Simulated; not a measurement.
# OsO2K2S4, r2SCAN: a self-consistent calculation at fixed positions

Program: an electronic-structure code (development build), plane waves with its own PAW datasets. The cell is a known structure type with other elements put in, at an estimated volume. It was generated, and needn't be a real material.

## Input

Lengths are in Å, energies in eV and positions fractional. Keys for the starting density, mixing and convergence are left out.

```yaml
crystal:
  lattice:
    - [-3.336334, 3.336334, 4.176384]
    - [3.336334, -3.336334, 4.176384]
    - [3.336334, 3.336334, -4.176384]
  atoms:
    - { symbol: Os, position: [0.0, 0.0, 0.0] }
    - { symbol: O, position: [0.212, 0.212, 0.0] }
    - { symbol: O, position: [0.788, 0.788, 0.0] }
    - { symbol: K, position: [0.75, 0.25, 0.5] }
    - { symbol: K, position: [0.25, 0.75, 0.5] }
    - { symbol: S, position: [0.23, 0.23, 0.46] }
    - { symbol: S, position: [0.23, 0.77, 0.0] }
    - { symbol: S, position: [0.77, 0.77, 0.54] }
    - { symbol: S, position: [0.77, 0.23, 0.0] }
kpoints:
  mp_grid: { grid: [4, 4, 4], shift: [0.0, 0.0, 0.0] }
magnetization:
  spin_polarized: false
scf:
  occupations: { method: fermi_dirac, width: 0.0898 }
  lower_state_search: "off"
hamiltonian:
  pseudopotentials: { kind: paw }
  xc: r2scan
basis:
  ecutwfc: 500
```

## Result

- Free energy: -19239.6804 eV per cell, -2137.7423 eV per atom (its zero depends on the PAW datasets)
- Energy extrapolated to zero smearing: -19239.5574 eV per cell
- Valence electrons: 70
- k-points at the start of the run: 13
- Spin: not polarised

Electrons near each atom are the smooth valence density's integral over a sphere (radii in Å: Os 1.40, O 0.95, K 1.40, S 1.32). The spheres may overlap, only waves up to 11 Å⁻¹ are summed, and the values aren't ionic charges.

| Atom | Electrons |
|---|---|
| Os 1 | 16.47 |
| O 2 | 5.67 |
| O 3 | 5.67 |
| K 4 | 7.87 |
| K 5 | 7.87 |
| S 6 | 5.40 |
| S 7 | 5.40 |
| S 8 | 5.40 |
| S 9 | 5.40 |

Long-wave Fourier components of the smooth valence density, as its integral over the cell times exp(-iG·r), in electrons:

| h k l | d, Å | Re | Im |
|---|---|---|---|
| 0 1 -1 | 5.213 | 17.6 | 0.00 |
| 0 1 0 | 5.213 | 17.6 | 0.00 |
| 1 0 0 | 5.213 | 17.6 | 0.00 |
| 1 0 -1 | 5.213 | 17.6 | 0.00 |
| 0 0 1 | 4.718 | 9.71 | 0.00 |
| 1 -1 0 | 4.718 | 9.71 | 0.00 |
| 1 1 -1 | 4.176 | 5.02 | 0.00 |
| 1 -1 1 | 3.336 | 18.2 | 0.00 |
| 1 -1 -1 | 3.336 | 18.2 | 0.00 |
| 0 2 -1 | 3.127 | 11.8 | 0.00 |
| 1 1 0 | 3.127 | 11.8 | 0.00 |
| 1 1 -2 | 3.127 | 11.8 | 0.00 |
| 2 0 -1 | 3.127 | 11.8 | 0.00 |
| 0 1 -2 | 2.810 | 9.07 | 0.00 |

This state isn't known to be the ground state.
